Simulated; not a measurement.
# H4Cl4, a composed functional: a self-consistent calculation at fixed positions

Program: an electronic-structure code (development build), plane waves with its own PAW datasets. The cell is disordered. It was generated, and needn't be a real material.

## Input

Lengths are in Å, energies in eV and positions fractional. Keys for the starting density, mixing and convergence are left out.

```yaml
crystal:
  lattice:
    - [4.688529, -0.659913, -0.088722]
    - [0.997433, 5.395297, 0.615001]
    - [-0.271839, 0.466081, 5.106171]
  atoms:
    - { symbol: H, position: [0.95, 0.139194, 0.223757] }
    - { symbol: H, position: [0.377526, 0.265539, 0.666851] }
    - { symbol: H, position: [0.600278, 0.794388, 0.026139] }
    - { symbol: H, position: [0.921436, 0.673673, 0.27589] }
    - { symbol: Cl, position: [0.57431, 0.919843, 0.453125] }
    - { symbol: Cl, position: [0.806114, 0.440917, 0.819083] }
    - { symbol: Cl, position: [0.338727, 0.437339, 0.193981] }
    - { symbol: Cl, position: [0.104957, 0.917609, 0.832867] }
kpoints:
  mp_grid: { grid: [4, 4, 4], shift: [0.0, 0.0, 0.0] }
magnetization:
  spin_polarized: false
scf:
  occupations: { method: tetrahedron }
  lower_state_search: "off"
hamiltonian:
  pseudopotentials: { kind: paw }
  xc:
    exchange: { pbe: { weight: 1.0, kappa: 0.841, mu: 0.1795 } }
    correlation: lda
basis:
  ecutwfc: 420
```

## Result

- Free energy: -4413.0298 eV per cell, -551.6287 eV per atom (its zero depends on the PAW datasets)
- Valence electrons: 32
- k-points at the start of the run: 36
- Spin: not polarised

Electrons near each atom are the smooth valence density's integral over a sphere (radii in Å: H 0.66, Cl 1.28). The spheres may overlap, only waves up to 11 Å⁻¹ are summed, and the values aren't ionic charges.

| Atom | Electrons |
|---|---|
| H 1 | 0.36 |
| H 2 | 0.36 |
| H 3 | 0.36 |
| H 4 | 0.37 |
| Cl 5 | 5.97 |
| Cl 6 | 5.98 |
| Cl 7 | 5.98 |
| Cl 8 | 6.00 |

Long-wave Fourier components of the smooth valence density, as its integral over the cell times exp(-iG·r), in electrons:

| h k l | d, Å | Re | Im |
|---|---|---|---|
| 0 1 0 | 5.412 | -0.37 | 1.34 |
| 0 0 1 | 5.019 | 2.04 | 2.03 |
| 1 0 0 | 4.711 | -1.28 | 0.07 |
| 0 1 1 | 4.098 | -5.76 | 0.65 |
| 1 1 0 | 3.659 | -0.01 | -0.73 |
| 1 0 -1 | 3.607 | 8.35 | -8.46 |
| 1 -1 0 | 3.456 | 0.72 | -0.99 |
| 0 1 -1 | 3.368 | -3.53 | -3.27 |
| 1 0 1 | 3.286 | 1.44 | 3.62 |
| 1 -1 -1 | 3.143 | -6.03 | -1.22 |
| 1 1 1 | 3.044 | 11.7 | 2.35 |
| 1 1 -1 | 2.877 | -1.19 | -4.19 |
| 0 2 0 | 2.706 | 6.16 | 8.58 |
| 1 -1 1 | 2.621 | 8.59 | -5.45 |

This state isn't known to be the ground state.
